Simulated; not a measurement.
# Cd2Pd6O8S, PBE: a self-consistent calculation at fixed positions

Program: an electronic-structure code (development build), plane waves with its own PAW datasets. The cell is a crystal's, with a point defect. It was generated, and needn't be a real material.

## Input

Lengths are in Å, energies in eV and positions fractional. Keys for the starting density, mixing and convergence are left out.

```yaml
crystal:
  lattice:
    - [5.879937, 0.004557, 0.091319]
    - [0.004557, 5.915548, 0.027897]
    - [0.091319, 0.027897, 5.995462]
  atoms:
    - { symbol: Cd, position: [0.996485, 0.000955, 0.999058] }
    - { symbol: Cd, position: [0.496728, 0.504765, 0.504757] }
    - { symbol: Pd, position: [0.249101, 0.00116, 0.50031] }
    - { symbol: Pd, position: [0.49934, 0.751833, 0.012361] }
    - { symbol: Pd, position: [0.759566, 0.004821, 0.496488] }
    - { symbol: Pd, position: [0.498644, 0.250046, 0.997193] }
    - { symbol: Pd, position: [0.998813, 0.49749, 0.752929] }
    - { symbol: Pd, position: [0.997874, 0.497141, 0.252802] }
    - { symbol: O, position: [0.251829, 0.245737, 0.249498] }
    - { symbol: O, position: [0.253291, 0.758153, 0.754776] }
    - { symbol: O, position: [0.751255, 0.744331, 0.247702] }
    - { symbol: O, position: [0.745847, 0.250251, 0.74904] }
    - { symbol: O, position: [0.744447, 0.751968, 0.747054] }
    - { symbol: O, position: [0.752616, 0.244425, 0.25086] }
    - { symbol: O, position: [0.248698, 0.247095, 0.748745] }
    - { symbol: O, position: [0.247318, 0.745033, 0.252544] }
    - { symbol: S, position: [0.332061, 0.4903, 0.200159] }
kpoints:
  mp_grid: { grid: [3, 3, 3], shift: [0.0, 0.5, 0.5] }
magnetization:
  spin_polarized: false
scf:
  occupations: { method: fermi_dirac }
  lower_state_search: "off"
hamiltonian:
  pseudopotentials: { kind: paw }
  xc: pbe
basis:
  ecutwfc: 420
```

## Result

- Free energy: -63768.7149 eV per cell, -3751.1009 eV per atom (its zero depends on the PAW datasets)
- Energy extrapolated to zero smearing: -63768.6192 eV per cell
- Valence electrons: 202
- k-points at the start of the run: 14
- Spin: not polarised

Electrons near each atom are the smooth valence density's integral over a sphere (radii in Å: Cd 1.40, Pd 1.40, O 0.95, S 1.32). The spheres may overlap, only waves up to 11 Å⁻¹ are summed, and the values aren't ionic charges.

| Atom | Electrons |
|---|---|
| Cd 1 | 18.47 |
| Cd 2 | 18.95 |
| Pd 3 | 17.37 |
| Pd 4 | 17.70 |
| Pd 5 | 17.34 |
| Pd 6 | 17.72 |
| Pd 7 | 17.33 |
| Pd 8 | 17.93 |
| O 9 | 5.95 |
| O 10 | 5.56 |
| O 11 | 5.59 |
| O 12 | 5.59 |
| O 13 | 5.56 |
| O 14 | 5.59 |
| O 15 | 5.57 |
| O 16 | 5.88 |
| S 17 | 8.51 |

Long-wave Fourier components of the smooth valence density, as its integral over the cell times exp(-iG·r), in electrons:

| h k l | d, Å | Re | Im |
|---|---|---|---|
| 0 0 1 | 5.993 | 1.35 | -5.04 |
| 0 1 0 | 5.915 | -4.15 | -0.98 |
| 1 0 0 | 5.878 | -1.54 | -3.88 |
| 1 0 1 | 4.263 | -0.43 | 1.20 |
| 0 1 1 | 4.230 | 3.56 | 3.38 |
| 0 1 -1 | 4.191 | 1.43 | -3.40 |
| 1 1 0 | 4.172 | 6.33 | 2.34 |
| 1 -1 0 | 4.167 | 6.18 | 4.43 |
| 1 0 -1 | 4.133 | 4.70 | -2.38 |
| 1 1 1 | 3.471 | 1.40 | 0.44 |
| 1 -1 1 | 3.446 | 3.80 | -0.69 |
| 1 -1 -1 | 3.397 | -4.07 | 1.53 |
| 1 1 -1 | 3.380 | -3.03 | 2.15 |
| 0 0 2 | 2.997 | 13.0 | -2.21 |

This state isn't known to be the ground state.
